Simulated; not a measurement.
# Si4Gd4Co2, PBE: a self-consistent calculation at fixed positions

Program: an electronic-structure code (development build), plane waves with its own PAW datasets. The cell is strained, with displaced atoms. It was generated, and needn't be a real material.

## Input

Lengths are in Å, energies in eV and positions fractional. Keys for the starting density, mixing and convergence are left out.

```yaml
crystal:
  lattice:
    - [0.008205, 4.127453, 0.006606]
    - [5.230441, -2.053316, -0.004163]
    - [-0.370859, 2.049003, -8.771348]
  atoms:
    - { symbol: Si, position: [0.328917, 0.254198, 0.581937] }
    - { symbol: Si, position: [0.641911, 0.755399, 0.427194] }
    - { symbol: Gd, position: [0.163102, 0.304098, 0.894703] }
    - { symbol: Gd, position: [0.834627, 0.689656, 0.108604] }
    - { symbol: Gd, position: [0.984898, 0.684874, 0.675485] }
    - { symbol: Gd, position: [0.009354, 0.325229, 0.322466] }
    - { symbol: Co, position: [0.258185, 0.930163, 0.389412] }
    - { symbol: Co, position: [0.782534, 0.094176, 0.637159] }
    - { symbol: Si, position: [0.506206, 0.860782, 0.85565] }
    - { symbol: Si, position: [0.516027, 0.140179, 0.134623] }
kpoints:
  mp_grid: { grid: [5, 4, 2], shift: [0.0, 0.5, 0.5] }
magnetization:
  spin_polarized: false
scf:
  occupations: { method: fermi_dirac }
  lower_state_search: "off"
hamiltonian:
  pseudopotentials: { kind: paw }
  xc: pbe
basis:
  ecutwfc: 420
```

## Result

- Free energy: -50102.3108 eV per cell, -5010.2311 eV per atom (its zero depends on the PAW datasets)
- Energy extrapolated to zero smearing: -50100.7491 eV per cell
- Valence electrons: 122
- k-points at the start of the run: 20
- Spin: not polarised

Electrons near each atom are the smooth valence density's integral over a sphere (radii in Å: Si 1.40, Gd 1.40, Co 1.39). The spheres may overlap, only waves up to 11 Å⁻¹ are summed, and the values aren't ionic charges.

| Atom | Electrons |
|---|---|
| Si 1 | 3.77 |
| Si 2 | 3.54 |
| Gd 3 | 15.96 |
| Gd 4 | 15.95 |
| Gd 5 | 16.02 |
| Gd 6 | 15.97 |
| Co 7 | 16.96 |
| Co 8 | 17.06 |
| Si 9 | 3.46 |
| Si 10 | 3.40 |

Long-wave Fourier components of the smooth valence density, as its integral over the cell times exp(-iG·r), in electrons:

| h k l | d, Å | Re | Im |
|---|---|---|---|
| 0 0 1 | 8.775 | -13.7 | 1.90 |
| 0 1 0 | 5.230 | 7.24 | -1.87 |
| 0 1 -1 | 4.579 | -22.1 | -2.15 |
| 0 1 1 | 4.411 | -15.2 | 1.61 |
| 0 0 2 | 4.387 | -8.31 | -0.60 |
| 1 0 0 | 3.770 | 34.2 | 0.35 |
| 1 -1 1 | 3.756 | 10.1 | 2.65 |
| 1 0 1 | 3.741 | -9.12 | 4.39 |
| 1 -1 0 | 3.736 | -4.55 | 0.51 |
| 0 1 -2 | 3.434 | -15.8 | 0.73 |
| 0 1 2 | 3.293 | 23.9 | 2.70 |
| 1 0 -1 | 3.240 | 3.96 | -0.71 |
| 1 -1 2 | 3.225 | -4.44 | -5.42 |
| 1 -1 -1 | 3.188 | 29.0 | -0.38 |

This state isn't known to be the ground state.
